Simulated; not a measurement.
# Al4Sr, PBE: a self-consistent calculation at fixed positions

Program: an electronic-structure code (development build), plane waves with its own PAW datasets. The cell is disordered. It was generated, and needn't be a real material.

## Input

Lengths are in Å, energies in eV and positions fractional. Keys for the starting density, mixing and convergence are left out.

```yaml
crystal:
  lattice:
    - [4.631774, 0.409286, 0.086646]
    - [-1.792382, 4.813541, -0.099152]
    - [0.791528, 0.089243, 5.484367]
  atoms:
    - { symbol: Al, position: [0.737814, 0.098734, 0.924983] }
    - { symbol: Al, position: [0.530835, 0.568792, 0.048849] }
    - { symbol: Al, position: [0.191709, 0.790773, 0.819261] }
    - { symbol: Al, position: [0.75971, 0.474841, 0.579612] }
    - { symbol: Sr, position: [0.121951, 0.054094, 0.344504] }
kpoints:
  mp_grid: { grid: [4, 4, 4], shift: [0.0, 0.5, 0.5] }
magnetization:
  spin_polarized: false
scf:
  occupations: { method: cold, width: 0.0749 }
  lower_state_search: "off"
hamiltonian:
  pseudopotentials: { kind: paw }
  xc: pbe
basis:
  ecutwfc: 420
```

## Result

- Free energy: -5693.2486 eV per cell, -1138.6497 eV per atom (its zero depends on the PAW datasets)
- Energy extrapolated to zero smearing: -5693.2490 eV per cell
- Valence electrons: 22
- k-points at the start of the run: 32
- Spin: not polarised

Electrons near each atom are the smooth valence density's integral over a sphere (radii in Å: Al 1.40, Sr 1.40). The spheres may overlap, only waves up to 11 Å⁻¹ are summed, and the values aren't ionic charges.

| Atom | Electrons |
|---|---|
| Al 1 | 1.96 |
| Al 2 | 1.95 |
| Al 3 | 1.96 |
| Al 4 | 1.91 |
| Sr 5 | 8.10 |

Long-wave Fourier components of the smooth valence density, as its integral over the cell times exp(-iG·r), in electrons:

| h k l | d, Å | Re | Im |
|---|---|---|---|
| 0 0 1 | 5.468 | -1.60 | -3.35 |
| 0 1 0 | 4.953 | 5.32 | -1.28 |
| 1 0 0 | 4.431 | 3.87 | -2.82 |
| 1 -1 0 | 3.836 | 4.60 | -3.04 |
| 1 0 1 | 3.734 | -6.64 | -0.79 |
| 0 1 -1 | 3.692 | -0.20 | 5.53 |
| 0 1 1 | 3.650 | -4.11 | -2.59 |
| 1 -1 1 | 3.373 | -3.72 | -2.68 |
| 1 0 -1 | 3.210 | 0.27 | 4.35 |
| 1 -1 -1 | 2.950 | -0.94 | 5.65 |
| 1 1 0 | 2.943 | 3.04 | -4.24 |
| 0 0 2 | 2.734 | -1.15 | 3.85 |
| 1 1 1 | 2.701 | -3.68 | 0.98 |
| 1 0 2 | 2.505 | 1.30 | 3.48 |

This state isn't known to be the ground state.
